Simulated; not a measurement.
# O4ClBi2Dy, r2SCAN: a self-consistent calculation at fixed positions

Program: an electronic-structure code (development build), plane waves with its own PAW datasets. The cell matches entry 1526497 of the Crystallography Open Database, at 0.984 times its volume per atom.

## Input

Lengths are in Å, energies in eV and positions fractional. Keys for the starting density, mixing and convergence are left out.

```yaml
crystal:
  lattice:
    - [3.83472368, 0.0, 0.0]
    - [0.0, 3.83472368, 0.0]
    - [0.0, 0.0, 8.84530729]
  atoms:
    - { symbol: O, position: [0.5, 0.0, 0.842] }
    - { symbol: O, position: [0.0, 0.5, 0.842] }
    - { symbol: O, position: [0.5, 0.0, 0.158] }
    - { symbol: O, position: [0.0, 0.5, 0.158] }
    - { symbol: Cl, position: [0.0, 0.0, 0.5] }
    - { symbol: Bi, position: [0.5, 0.5, 0.7187] }
    - { symbol: Bi, position: [0.5, 0.5, 0.2813] }
    - { symbol: Dy, position: [0.0, 0.0, 0.0] }
kpoints:
  mp_grid: { grid: [5, 5, 2], shift: [0.0, 0.0, 0.0] }
magnetization:
  spin_polarized: true
scf:
  occupations: { method: fermi_dirac, width: 0.0328 }
hamiltonian:
  pseudopotentials: { kind: paw }
  xc: r2scan
basis:
  ecutwfc: 500
```

## Result

- Free energy: -38805.2662 eV per cell, -4850.6583 eV per atom (its zero depends on the PAW datasets)
- Energy extrapolated to zero smearing: -38805.2662 eV per cell
- Valence electrons: 81
- k-points at the start of the run: 26 (the crystal's symmetry wasn't imposed)
- Spin: collinear
- Total spin moment of the cell: about 5.0 μB

Electrons near each atom are the smooth valence density's integral over a sphere (radii in Å: O 0.95, Cl 1.28, Bi 1.40, Dy 1.40). The spheres may overlap, only waves up to 11 Å⁻¹ are summed, and the values aren't ionic charges. The spin moments are the program's own, from other spheres that don't overlap.

| Atom | Electrons | Spin moment, μB |
|---|---|---|
| O 1 | 5.76 | 0.01 |
| O 2 | 5.76 | 0.01 |
| O 3 | 5.76 | 0.01 |
| O 4 | 5.76 | 0.01 |
| Cl 5 | 6.22 | 0.00 |
| Bi 6 | 12.76 | 0.00 |
| Bi 7 | 12.76 | 0.00 |
| Dy 8 | 17.79 | 4.92 |

Long-wave Fourier components of the smooth valence density, as its integral over the cell times exp(-iG·r), in electrons:

| h k l | d, Å | Re | Im |
|---|---|---|---|
| 0 0 1 | 8.845 | 19.5 | 0.00 |
| 0 0 2 | 4.423 | -7.56 | 0.00 |
| 0 1 0 | 3.835 | -0.07 | 0.00 |
| 1 0 0 | 3.835 | -0.07 | 0.00 |
| 0 1 1 | 3.518 | 13.3 | 0.00 |
| 0 1 -1 | 3.518 | 13.3 | 0.00 |
| 1 0 1 | 3.518 | 13.3 | 0.00 |
| 1 0 -1 | 3.518 | 13.3 | 0.00 |
| 0 0 3 | 2.948 | -0.17 | 0.00 |
| 0 1 2 | 2.897 | 29.5 | 0.00 |
| 0 1 -2 | 2.897 | 29.5 | 0.00 |
| 1 0 2 | 2.897 | 29.5 | 0.00 |
| 1 0 -2 | 2.897 | 29.5 | 0.00 |
| 1 1 0 | 2.712 | 11.7 | 0.00 |

This state isn't known to be the ground state. An open f shell has many self-consistent states, and a run often ends in a higher one.
